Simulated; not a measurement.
# C6Sc2Al6, a composed functional: a self-consistent calculation at fixed positions

Program: an electronic-structure code (development build), plane waves with its own PAW datasets. The cell is a known structure type with other elements put in, at an estimated volume, with no exact symmetry. It was generated, and needn't be a real material.

## Input

Lengths are in Å, energies in eV and positions fractional. Keys for the starting density, mixing and convergence are left out.

```yaml
crystal:
  lattice:
    - [3.33669703, -0.00193661, -0.00288992]
    - [-1.67002581, 2.8870707, 0.00239827]
    - [-0.0144516, 0.00550404, 16.67579368]
  atoms:
    - { symbol: C, position: [0.320534, 0.655039, 0.24974] }
    - { symbol: C, position: [0.646494, 0.342739, 0.74816] }
    - { symbol: C, position: [0.311782, 0.652089, 0.58881] }
    - { symbol: C, position: [0.653689, 0.331594, 0.08856] }
    - { symbol: C, position: [0.358926, 0.68733, 0.915152] }
    - { symbol: C, position: [0.661173, 0.365667, 0.415493] }
    - { symbol: Sc, position: [0.041959, 0.021655, 0.99665] }
    - { symbol: Sc, position: [0.989429, 0.963298, 0.495998] }
    - { symbol: Al, position: [0.372237, 0.696685, 0.130641] }
    - { symbol: Al, position: [0.65268, 0.34989, 0.632528] }
    - { symbol: Al, position: [0.297259, 0.638339, 0.375888] }
    - { symbol: Al, position: [0.654467, 0.354555, 0.876486] }
    - { symbol: Al, position: [0.329926, 0.651065, 0.753544] }
    - { symbol: Al, position: [0.667816, 0.336683, 0.247348] }
kpoints:
  mp_grid: { grid: [6, 6, 1], shift: [0.0, 0.0, 0.0] }
magnetization:
  spin_polarized: false
scf:
  occupations: { method: fermi_dirac }
  lower_state_search: "off"
hamiltonian:
  pseudopotentials: { kind: paw }
  xc: { exchange: { slater: 0.54, rpw86: 0.46 }, correlation: pbesol }
basis:
  ecutwfc: 420
```

## Result

- Free energy: -8849.6869 eV per cell, -632.1205 eV per atom (its zero depends on the PAW datasets)
- Energy extrapolated to zero smearing: -8849.6702 eV per cell
- Valence electrons: 64
- k-points at the start of the run: 20
- Spin: not polarised

Electrons near each atom are the smooth valence density's integral over a sphere (radii in Å: C 1.06, Sc 1.40, Al 1.40). The spheres may overlap, only waves up to 11 Å⁻¹ are summed, and the values aren't ionic charges.

| Atom | Electrons |
|---|---|
| C 1 | 4.15 |
| C 2 | 4.18 |
| C 3 | 3.84 |
| C 4 | 3.87 |
| C 5 | 3.93 |
| C 6 | 3.95 |
| Sc 7 | 9.88 |
| Sc 8 | 9.89 |
| Al 9 | 2.99 |
| Al 10 | 2.99 |
| Al 11 | 2.94 |
| Al 12 | 2.95 |
| Al 13 | 3.08 |
| Al 14 | 3.07 |

Long-wave Fourier components of the smooth valence density, as its integral over the cell times exp(-iG·r), in electrons:

| h k l | d, Å | Re | Im |
|---|---|---|---|
| 0 0 1 | 16.676 | 0.10 | -0.02 |
| 0 0 2 | 8.338 | 14.4 | 0.63 |
| 0 0 3 | 5.559 | -0.05 | -0.14 |
| 0 0 4 | 4.169 | 12.7 | 2.45 |
| 0 0 5 | 3.335 | -0.02 | -0.21 |
| 1 -1 0 | 2.890 | 4.87 | -2.42 |
| 1 0 0 | 2.887 | 3.03 | -1.55 |
| 0 1 0 | 2.886 | 2.75 | 0.88 |
| 1 -1 -1 | 2.849 | -0.48 | 0.32 |
| 1 -1 1 | 2.847 | 0.22 | 0.72 |
| 1 0 -1 | 2.845 | -0.70 | -1.35 |
| 1 0 1 | 2.844 | -1.17 | -2.16 |
| 0 1 1 | 2.844 | 1.25 | -2.02 |
| 0 1 -1 | 2.844 | 0.69 | -2.27 |

This state isn't known to be the ground state.
